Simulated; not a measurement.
# AsF6Li, LDA: a self-consistent calculation at fixed positions

Program: an electronic-structure code (development build), plane waves with its own PAW datasets. The cell is a crystal's, with a point defect. It was generated, and needn't be a real material.

## Input

Lengths are in Å, energies in eV and positions fractional. Keys for the starting density, mixing and convergence are left out.

```yaml
crystal:
  lattice:
    - [3.400947, 1.931518, 2.226677]
    - [-3.440109, 2.017735, 2.210496]
    - [0.055085, -4.063749, 2.319346]
  atoms:
    - { symbol: As, position: [0.247037, 0.270388, 0.913367] }
    - { symbol: F, position: [0.930848, 0.283308, 0.270146] }
    - { symbol: F, position: [0.258972, 0.948857, 0.276682] }
    - { symbol: F, position: [0.716242, 0.723563, 0.077022] }
    - { symbol: F, position: [0.079171, 0.714953, 0.729416] }
    - { symbol: F, position: [0.717031, 0.083633, 0.731356] }
    - { symbol: F, position: [0.97281, 0.962142, 0.999799] }
    - { symbol: Li, position: [0.505373, 0.539977, 0.531976] }
kpoints:
  mp_grid: { grid: [4, 4, 4], shift: [0.5, 0.0, 0.0] }
magnetization:
  spin_polarized: false
scf:
  occupations: { method: cold, width: 0.0288 }
  lower_state_search: "off"
hamiltonian:
  pseudopotentials: { kind: paw }
  xc: lda
basis:
  ecutwfc: 420
```

## Result

- Free energy: -9723.4604 eV per cell, -1215.4325 eV per atom (its zero depends on the PAW datasets)
- Energy extrapolated to zero smearing: -9723.4603 eV per cell
- Valence electrons: 60
- k-points at the start of the run: 32
- Spin: not polarised

Electrons near each atom are the smooth valence density's integral over a sphere (radii in Å: As 1.40, F 0.96, Li 1.40). The spheres may overlap, only waves up to 11 Å⁻¹ are summed, and the values aren't ionic charges.

| Atom | Electrons |
|---|---|
| As 1 | 13.55 |
| F 2 | 6.54 |
| F 3 | 6.53 |
| F 4 | 6.60 |
| F 5 | 6.57 |
| F 6 | 6.55 |
| F 7 | 6.73 |
| Li 8 | 2.35 |

Long-wave Fourier components of the smooth valence density, as its integral over the cell times exp(-iG·r), in electrons:

| h k l | d, Å | Re | Im |
|---|---|---|---|
| 0 0 1 | 4.577 | 16.3 | 3.70 |
| 0 1 0 | 4.447 | 9.92 | -4.74 |
| 1 0 0 | 4.410 | 12.2 | -4.98 |
| 0 1 -1 | 3.506 | 2.45 | -1.96 |
| 1 0 -1 | 3.430 | 3.20 | -2.04 |
| 1 -1 0 | 3.420 | 10.2 | 1.08 |
| 1 0 1 | 2.970 | 6.61 | -3.24 |
| 0 1 1 | 2.946 | 4.97 | -3.82 |
| 1 1 0 | 2.906 | -2.43 | 0.38 |
| 1 -1 1 | 2.768 | 16.0 | 1.90 |
| 1 1 -1 | 2.721 | 11.1 | 3.34 |
| 1 -1 -1 | 2.712 | 18.3 | 0.12 |
| 0 0 2 | 2.288 | -5.15 | 3.35 |
| 1 1 1 | 2.251 | -26.5 | 0.17 |

This state isn't known to be the ground state.
